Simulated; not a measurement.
# F6PdO2, r2SCAN: a self-consistent calculation at fixed positions

Program: an electronic-structure code (development build), plane waves with its own PAW datasets. The cell is a slab in vacuum. It was generated, and needn't be a real material.

## Input

Lengths are in Å, energies in eV and positions fractional. Keys for the starting density, mixing and convergence are left out.

```yaml
crystal:
  lattice:
    - [7.126971, 0.0, 0.0]
    - [2.105444, 6.128763, 0.0]
    - [0.0, 0.0, 12.340982]
  atoms:
    - { symbol: F, position: [0.637178, 0.73379, 0.008847] }
    - { symbol: F, position: [0.162668, 0.080981, 0.087991] }
    - { symbol: F, position: [0.962084, 0.729332, 0.140426] }
    - { symbol: F, position: [0.442775, 0.723962, 0.217365] }
    - { symbol: Pd, position: [0.715201, 0.738239, 0.179863] }
    - { symbol: O, position: [0.487686, 0.341598, 0.046938] }
    - { symbol: O, position: [0.330691, 0.481034, 0.081128] }
    - { symbol: F, position: [0.628974, 0.034266, 0.183771] }
    - { symbol: F, position: [0.779675, 0.419064, 0.173671] }
kpoints:
  mp_grid: { grid: [3, 3, 1], shift: [0.0, 0.0, 0.0] }
magnetization:
  spin_polarized: false
scf:
  occupations: { method: fermi_dirac, width: 0.02 }
  lower_state_search: "off"
hamiltonian:
  pseudopotentials: { kind: paw }
  xc: r2scan
basis:
  ecutwfc: 500
```

## Result

- Free energy: -12960.2812 eV per cell, -1440.0312 eV per atom (its zero depends on the PAW datasets)
- Energy extrapolated to zero smearing: -12960.2515 eV per cell
- Valence electrons: 72
- k-points at the start of the run: 5
- Spin: not polarised

Electrons near each atom are the smooth valence density's integral over a sphere (radii in Å: F 0.96, Pd 1.40, O 0.95). The spheres may overlap, only waves up to 11 Å⁻¹ are summed, and the values aren't ionic charges.

| Atom | Electrons |
|---|---|
| F 1 | 6.47 |
| F 2 | 6.38 |
| F 3 | 6.68 |
| F 4 | 6.56 |
| Pd 5 | 17.66 |
| O 6 | 5.61 |
| O 7 | 5.60 |
| F 8 | 6.67 |
| F 9 | 6.59 |

Long-wave Fourier components of the smooth valence density, as its integral over the cell times exp(-iG·r), in electrons:

| h k l | d, Å | Re | Im |
|---|---|---|---|
| 0 0 1 | 12.341 | 42.7 | -48.8 |
| 1 0 0 | 6.740 | -15.5 | 20.3 |
| 0 0 2 | 6.170 | -8.73 | -45.9 |
| 0 1 0 | 6.129 | -5.41 | 22.1 |
| 1 0 1 | 5.915 | 9.02 | 16.2 |
| 1 0 -1 | 5.915 | -26.0 | -0.77 |
| 1 1 0 | 5.513 | -14.5 | -6.55 |
| 0 1 1 | 5.489 | 13.6 | 11.2 |
| 0 1 -1 | 5.489 | -22.1 | 6.59 |
| 1 1 1 | 5.034 | -12.6 | 9.42 |
| 1 1 -1 | 5.034 | -2.30 | -12.4 |
| 1 0 2 | 4.551 | 12.1 | -10.6 |
| 1 0 -2 | 4.551 | -11.1 | -17.1 |
| 0 1 2 | 4.348 | 8.87 | -9.08 |

This state isn't known to be the ground state.
